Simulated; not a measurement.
# Cu2Sc2O4, r2SCAN: a self-consistent calculation at fixed positions

Program: an electronic-structure code (development build), plane waves with its own PAW datasets. The cell matches entry 4000162 of the Crystallography Open Database, at 1.040 times its volume per atom.

## Input

Lengths are in Å, energies in eV and positions fractional. Keys for the starting density, mixing and convergence are left out.

```yaml
crystal:
  lattice:
    - [3.26097464, 0.0, 0.0]
    - [-1.63048732, 2.82408388, 0.0]
    - [0.0, 0.0, 11.55658931]
  atoms:
    - { symbol: Cu, position: [0.3333, 0.6667, 0.25] }
    - { symbol: Cu, position: [0.6666, 0.3333, 0.75] }
    - { symbol: Sc, position: [0.0, 0.0, 0.0] }
    - { symbol: Sc, position: [0.0, 0.0, 0.5] }
    - { symbol: O, position: [0.3333, 0.6667, 0.08953] }
    - { symbol: O, position: [0.6666, 0.3333, 0.58953] }
    - { symbol: O, position: [0.3333, 0.6667, 0.41047] }
    - { symbol: O, position: [0.6667, 0.3334, 0.91047] }
kpoints:
  mp_grid: { grid: [6, 6, 2], shift: [0.0, 0.0, 0.0] }
magnetization:
  spin_polarized: true
scf:
  occupations: { method: gaussian, width: 0.0138 }
hamiltonian:
  pseudopotentials: { kind: paw }
  xc: r2scan
basis:
  ecutwfc: 500
```

## Result

- Free energy: -19828.2579 eV per cell, -2478.5322 eV per atom (its zero depends on the PAW datasets)
- Energy extrapolated to zero smearing: -19828.2579 eV per cell
- Valence electrons: 84
- k-points at the start of the run: 40
- Spin: collinear, with every site's spin moment under 0.01 μB

Electrons near each atom are the smooth valence density's integral over a sphere (radii in Å: Cu 1.40, Sc 1.40, O 0.95). The spheres may overlap, only waves up to 11 Å⁻¹ are summed, and the values aren't ionic charges.

| Atom | Electrons |
|---|---|
| Cu 1 | 18.89 |
| Cu 2 | 18.89 |
| Sc 3 | 9.81 |
| Sc 4 | 9.80 |
| O 5 | 5.78 |
| O 6 | 5.78 |
| O 7 | 5.78 |
| O 8 | 5.78 |

Long-wave Fourier components of the smooth valence density, as its integral over the cell times exp(-iG·r), in electrons:

| h k l | d, Å | Re | Im |
|---|---|---|---|
| 0 0 2 | 5.778 | -7.14 | 0.00 |
| 0 0 4 | 2.889 | 29.8 | 0.00 |
| 1 0 0 | 2.824 | -11.0 | -0.01 |
| 1 -1 0 | 2.824 | -11.0 | -0.01 |
| 0 1 0 | 2.824 | -11.0 | 0.00 |
| 1 0 1 | 2.743 | -32.0 | -0.01 |
| 1 0 -1 | 2.743 | 32.0 | 0.01 |
| 1 -1 1 | 2.743 | 32.0 | 0.01 |
| 1 -1 -1 | 2.743 | -32.0 | -0.01 |
| 0 1 1 | 2.743 | 32.0 | 0.00 |
| 0 1 -1 | 2.743 | -32.0 | 0.00 |
| 1 0 2 | 2.537 | 20.7 | 0.01 |
| 1 0 -2 | 2.537 | 20.7 | 0.00 |
| 1 -1 2 | 2.537 | 20.7 | 0.00 |

This state isn't known to be the ground state.
